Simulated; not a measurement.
# Cu4S4, r2SCAN: a self-consistent calculation at fixed positions

Program: an electronic-structure code (development build), plane waves with its own PAW datasets. The cell is a known structure type with other elements put in, at an estimated volume. It was generated, and needn't be a real material.

## Input

Lengths are in Å, energies in eV and positions fractional. Keys for the starting density, mixing and convergence are left out.

```yaml
crystal:
  lattice:
    - [10.68260429, 0.0, 0.0]
    - [0.0, 3.60424938, 0.0]
    - [0.0, 0.0, 3.92237744]
  atoms:
    - { symbol: Cu, position: [0.118, 0.25, 0.115] }
    - { symbol: Cu, position: [0.382, 0.75, 0.615] }
    - { symbol: Cu, position: [0.618, 0.25, 0.385] }
    - { symbol: Cu, position: [0.882, 0.75, 0.885] }
    - { symbol: S, position: [0.85, 0.25, 0.478] }
    - { symbol: S, position: [0.65, 0.75, 0.978] }
    - { symbol: S, position: [0.35, 0.25, 0.022] }
    - { symbol: S, position: [0.15, 0.75, 0.522] }
kpoints:
  mp_grid: { grid: [2, 5, 5], shift: [0.5, 0.0, 0.0] }
magnetization:
  spin_polarized: true
scf:
  occupations: { method: cold, width: 0.0206 }
hamiltonian:
  pseudopotentials: { kind: paw }
  xc: r2scan
basis:
  ecutwfc: 500
```

## Result

- Free energy: -30145.8709 eV per cell, -3768.2339 eV per atom (its zero depends on the PAW datasets)
- Energy extrapolated to zero smearing: -30145.8710 eV per cell
- Valence electrons: 100
- k-points at the start of the run: 25 (the crystal's symmetry wasn't imposed)
- Spin: collinear
- Total spin moment of the cell: about -0.2 μB

Electrons near each atom are the smooth valence density's integral over a sphere (radii in Å: Cu 1.40, S 1.32). The spheres may overlap, only waves up to 11 Å⁻¹ are summed, and the values aren't ionic charges. The spin moments are the program's own, from other spheres that don't overlap.

| Atom | Electrons | Spin moment, μB |
|---|---|---|
| Cu 1 | 18.18 | -0.02 |
| Cu 2 | 18.18 | -0.02 |
| Cu 3 | 18.18 | -0.02 |
| Cu 4 | 18.18 | -0.02 |
| S 5 | 5.15 | -0.03 |
| S 6 | 5.15 | -0.03 |
| S 7 | 5.15 | -0.03 |
| S 8 | 5.15 | -0.03 |

Long-wave Fourier components of the smooth valence density, as its integral over the cell times exp(-iG·r), in electrons:

| h k l | d, Å | Re | Im |
|---|---|---|---|
| 2 0 0 | 5.341 | 0.24 | 0.00 |
| 1 0 1 | 3.682 | 26.5 | 0.00 |
| 1 0 -1 | 3.682 | 26.5 | 0.00 |
| 2 0 1 | 3.162 | -37.8 | 0.00 |
| 2 0 -1 | 3.162 | 37.8 | 0.00 |
| 2 1 0 | 2.988 | -48.0 | 0.00 |
| 2 -1 0 | 2.988 | 48.0 | 0.00 |
| 4 0 0 | 2.671 | -60.7 | 0.00 |
| 0 1 1 | 2.654 | -37.4 | 0.00 |
| 0 1 -1 | 2.654 | 37.4 | 0.00 |
| 3 0 1 | 2.636 | -17.6 | 0.00 |
| 3 0 -1 | 2.636 | -17.6 | 0.00 |
| 1 1 1 | 2.576 | -33.2 | 0.00 |
| 1 1 -1 | 2.576 | -33.2 | 0.00 |

This state isn't known to be the ground state.
